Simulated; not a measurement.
# Ca6N2P2, PBE: a self-consistent calculation at fixed positions

Program: an electronic-structure code (development build), plane waves with its own PAW datasets. The cell is strained, with displaced atoms. It was generated, and needn't be a real material.

## Input

Lengths are in Å, energies in eV and positions fractional. Keys for the starting density, mixing and convergence are left out.

```yaml
crystal:
  lattice:
    - [4.848215, 0.172356, -4.89872]
    - [0.097596, 4.723532, -0.07476]
    - [4.519544, 0.022836, 4.57005]
  atoms:
    - { symbol: Ca, position: [0.230946, 0.49099, 0.749652] }
    - { symbol: Ca, position: [0.768361, 0.528939, 0.224597] }
    - { symbol: Ca, position: [0.025555, 0.983595, 0.499636] }
    - { symbol: Ca, position: [0.497778, 0.946324, 0.007864] }
    - { symbol: Ca, position: [0.265748, 0.498378, 0.251968] }
    - { symbol: Ca, position: [0.733968, 0.510545, 0.713546] }
    - { symbol: "N", position: [0.004956, 0.477974, 0.526311] }
    - { symbol: "N", position: [0.484201, 0.525082, 0.994131] }
    - { symbol: P, position: [0.02381, 0.955399, 0.986884] }
    - { symbol: P, position: [0.504387, 0.02796, 0.509947] }
kpoints:
  mp_grid: { grid: [3, 4, 3], shift: [0.0, 0.0, 0.0] }
magnetization:
  spin_polarized: false
scf:
  occupations: { method: fermi_dirac }
  lower_state_search: "off"
hamiltonian:
  pseudopotentials: { kind: paw }
  xc: pbe
basis:
  ecutwfc: 420
```

## Result

- Free energy: -13189.3843 eV per cell, -1318.9384 eV per atom (its zero depends on the PAW datasets)
- Energy extrapolated to zero smearing: -13189.3836 eV per cell
- Valence electrons: 80
- k-points at the start of the run: 19
- Spin: not polarised

Electrons near each atom are the smooth valence density's integral over a sphere (radii in Å: Ca 1.40, N 1.02, P 1.39). The spheres may overlap, only waves up to 11 Å⁻¹ are summed, and the values aren't ionic charges.

| Atom | Electrons |
|---|---|
| Ca 1 | 8.77 |
| Ca 2 | 8.52 |
| Ca 3 | 8.59 |
| Ca 4 | 8.83 |
| Ca 5 | 8.61 |
| Ca 6 | 8.61 |
| N 7 | 4.87 |
| N 8 | 4.88 |
| P 9 | 4.32 |
| P 10 | 4.31 |

Long-wave Fourier components of the smooth valence density, as its integral over the cell times exp(-iG·r), in electrons:

| h k l | d, Å | Re | Im |
|---|---|---|---|
| 1 0 0 | 6.885 | 0.13 | -2.70 |
| 0 0 1 | 6.427 | -0.61 | 1.08 |
| 1 0 -1 | 4.724 | -17.0 | -1.34 |
| 0 1 0 | 4.719 | -17.6 | 5.08 |
| 1 0 1 | 4.673 | -16.7 | 0.80 |
| 1 1 0 | 3.988 | -1.94 | -2.26 |
| 0 1 1 | 3.817 | 1.36 | 3.35 |
| 1 -1 0 | 3.803 | 1.64 | 0.68 |
| 0 1 -1 | 3.790 | -1.07 | 4.98 |
| 2 0 0 | 3.442 | 0.58 | -2.20 |
| 1 1 -1 | 3.389 | 0.05 | -1.52 |
| 1 1 1 | 3.389 | 0.39 | -1.19 |
| 1 -1 -1 | 3.291 | 0.12 | 4.20 |
| 1 -1 1 | 3.256 | -0.24 | 2.89 |

This state isn't known to be the ground state.
